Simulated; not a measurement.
# IrCl6Ba2Ca, a composed functional: a self-consistent calculation at fixed positions

Program: an electronic-structure code (development build), plane waves with its own PAW datasets. The cell is a known structure type with other elements put in, then strained and with its atoms displaced. It was generated, and needn't be a real material.

## Input

Lengths are in Å, energies in eV and positions fractional. Keys for the starting density, mixing and convergence are left out.

```yaml
crystal:
  lattice:
    - [-0.066843, 4.919238, 5.105482]
    - [5.194933, -0.132161, 5.1708]
    - [5.184782, 4.974404, -0.122009]
  atoms:
    - { symbol: Ir, position: [0.533018, 0.498107, 0.475859] }
    - { symbol: Cl, position: [0.740347, 0.26279, 0.26578] }
    - { symbol: Cl, position: [0.270012, 0.700021, 0.298147] }
    - { symbol: Cl, position: [0.291343, 0.67303, 0.744274] }
    - { symbol: Cl, position: [0.726183, 0.286887, 0.701127] }
    - { symbol: Cl, position: [0.249235, 0.266954, 0.698683] }
    - { symbol: Cl, position: [0.74795, 0.747573, 0.258253] }
    - { symbol: Ba, position: [0.274621, 0.238737, 0.279362] }
    - { symbol: Ba, position: [0.731528, 0.773339, 0.778981] }
    - { symbol: Ca, position: [0.027938, 0.966422, 0.032329] }
kpoints:
  mp_grid: { grid: [2, 2, 2], shift: [0, 0, 0] }
magnetization:
  spin_polarized: false
scf:
  occupations: { method: fermi_dirac, width: 0.0122 }
hamiltonian:
  pseudopotentials: { kind: paw }
  xc: { exchange: pbesol, correlation: pbesol, exx: { coeff: 0.064 } }
basis:
  ecutwfc: 420
```

## Result

The hybrid ran on the mesh above. Its free energy and density were then corrected to a 3×3×3 mesh, by adding the change that a PBEsol run showed between the two meshes.

- Free energy: -31731.1092 eV per cell, -3173.1109 eV per atom (its zero depends on the PAW datasets)
- Valence electrons: 89
- k-points at the start of the run: 8
- Spin: not polarised

Electrons near each atom are the smooth valence density's integral over a sphere (radii in Å: Ir 1.40, Cl 1.28, Ba 1.40, Ca 1.40). The spheres may overlap, only waves up to 11 Å⁻¹ are summed, and the values aren't ionic charges.

| Atom | Electrons |
|---|---|
| Ir 1 | 16.58 |
| Cl 2 | 6.31 |
| Cl 3 | 6.41 |
| Cl 4 | 6.27 |
| Cl 5 | 6.49 |
| Cl 6 | 6.23 |
| Cl 7 | 6.30 |
| Ba 8 | 7.28 |
| Ba 9 | 7.26 |
| Ca 10 | 8.51 |

Long-wave Fourier components of the smooth valence density, as its integral over the cell times exp(-iG·r), in electrons:

| h k l | d, Å | Re | Im |
|---|---|---|---|
| 0 1 0 | 6.020 | -12.3 | 0.67 |
| 0 0 1 | 6.002 | -13.1 | -4.12 |
| 1 0 0 | 5.914 | -11.7 | 1.78 |
| 1 1 1 | 5.813 | -8.87 | -0.86 |
| 0 1 1 | 5.223 | 21.2 | 4.98 |
| 1 1 0 | 5.196 | 19.6 | 0.49 |
| 1 0 1 | 5.010 | 20.5 | -1.06 |
| 1 0 -1 | 3.705 | 18.0 | -0.68 |
| 0 1 -1 | 3.675 | 19.1 | 5.67 |
| 1 2 1 | 3.663 | 19.2 | -4.43 |
| 1 -1 0 | 3.643 | 19.4 | -1.76 |
| 1 1 2 | 3.588 | 17.6 | -3.62 |
| 2 1 1 | 3.542 | 17.4 | -9.01 |
| 1 1 -1 | 3.162 | -5.35 | 4.57 |

This state isn't known to be the ground state.
